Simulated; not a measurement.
# BaPAg2Se4, PBE: a self-consistent calculation at fixed positions

Program: an electronic-structure code (development build), plane waves with its own PAW datasets. The cell is a known structure type with other elements put in, then strained and with its atoms displaced. It was generated, and needn't be a real material.

## Input

Lengths are in Å, energies in eV and positions fractional. Keys for the starting density, mixing and convergence are left out.

```yaml
crystal:
  lattice:
    - [-3.398501, 3.809586, 4.095963]
    - [3.63956, -3.672931, 4.178769]
    - [3.503103, 3.772177, -3.973045]
  atoms:
    - { symbol: Ba, position: [0.001161, 0.944516, 0.961194] }
    - { symbol: P, position: [0.525328, 0.511687, 0.015697] }
    - { symbol: Ag, position: [0.688076, 0.220959, 0.495196] }
    - { symbol: Ag, position: [0.315548, 0.801379, 0.517338] }
    - { symbol: Se, position: [0.525159, 0.50567, 0.367602] }
    - { symbol: Se, position: [0.137454, 0.099868, 0.590568] }
    - { symbol: Se, position: [0.487565, 0.924999, 0.052283] }
    - { symbol: Se, position: [0.881889, 0.482317, 0.033901] }
kpoints:
  mp_grid: { grid: [3, 3, 4], shift: [0.5, 0.0, 0.0] }
magnetization:
  spin_polarized: false
scf:
  occupations: { method: fermi_dirac }
  lower_state_search: "off"
hamiltonian:
  pseudopotentials: { kind: paw }
  xc: pbe
basis:
  ecutwfc: 420
```

## Result

- Free energy: -43766.1565 eV per cell, -5470.7696 eV per atom (its zero depends on the PAW datasets)
- Energy extrapolated to zero smearing: -43766.0945 eV per cell
- Valence electrons: 117
- k-points at the start of the run: 19
- Spin: not polarised

Electrons near each atom are the smooth valence density's integral over a sphere (radii in Å: Ba 1.40, P 1.39, Ag 1.40, Se 1.40). The spheres may overlap, only waves up to 11 Å⁻¹ are summed, and the values aren't ionic charges.

| Atom | Electrons |
|---|---|
| Ba 1 | 7.34 |
| P 2 | 4.25 |
| Ag 3 | 18.03 |
| Ag 4 | 18.00 |
| Se 5 | 15.06 |
| Se 6 | 14.93 |
| Se 7 | 15.01 |
| Se 8 | 14.98 |

Long-wave Fourier components of the smooth valence density, as its integral over the cell times exp(-iG·r), in electrons:

| h k l | d, Å | Re | Im |
|---|---|---|---|
| 1 0 0 | 5.674 | -18.1 | 0.53 |
| 0 1 0 | 5.558 | 7.22 | -0.92 |
| 0 1 -1 | 5.498 | -11.3 | -3.45 |
| 0 0 1 | 5.263 | -17.2 | -7.66 |
| 1 0 -1 | 5.252 | 3.10 | -2.85 |
| 1 -1 0 | 5.126 | -19.5 | -12.2 |
| 1 1 -1 | 4.131 | -45.9 | 1.31 |
| 1 -1 1 | 3.788 | -3.05 | 3.61 |
| 1 -1 -1 | 3.566 | -4.49 | -2.15 |
| 1 1 0 | 3.356 | 22.1 | -29.6 |
| 0 2 -1 | 3.248 | 27.3 | 31.1 |
| 1 0 1 | 3.193 | 19.9 | 27.6 |
| 2 0 -1 | 3.186 | 24.4 | 36.1 |
| 1 1 -2 | 3.153 | 28.3 | -36.5 |

This state isn't known to be the ground state.
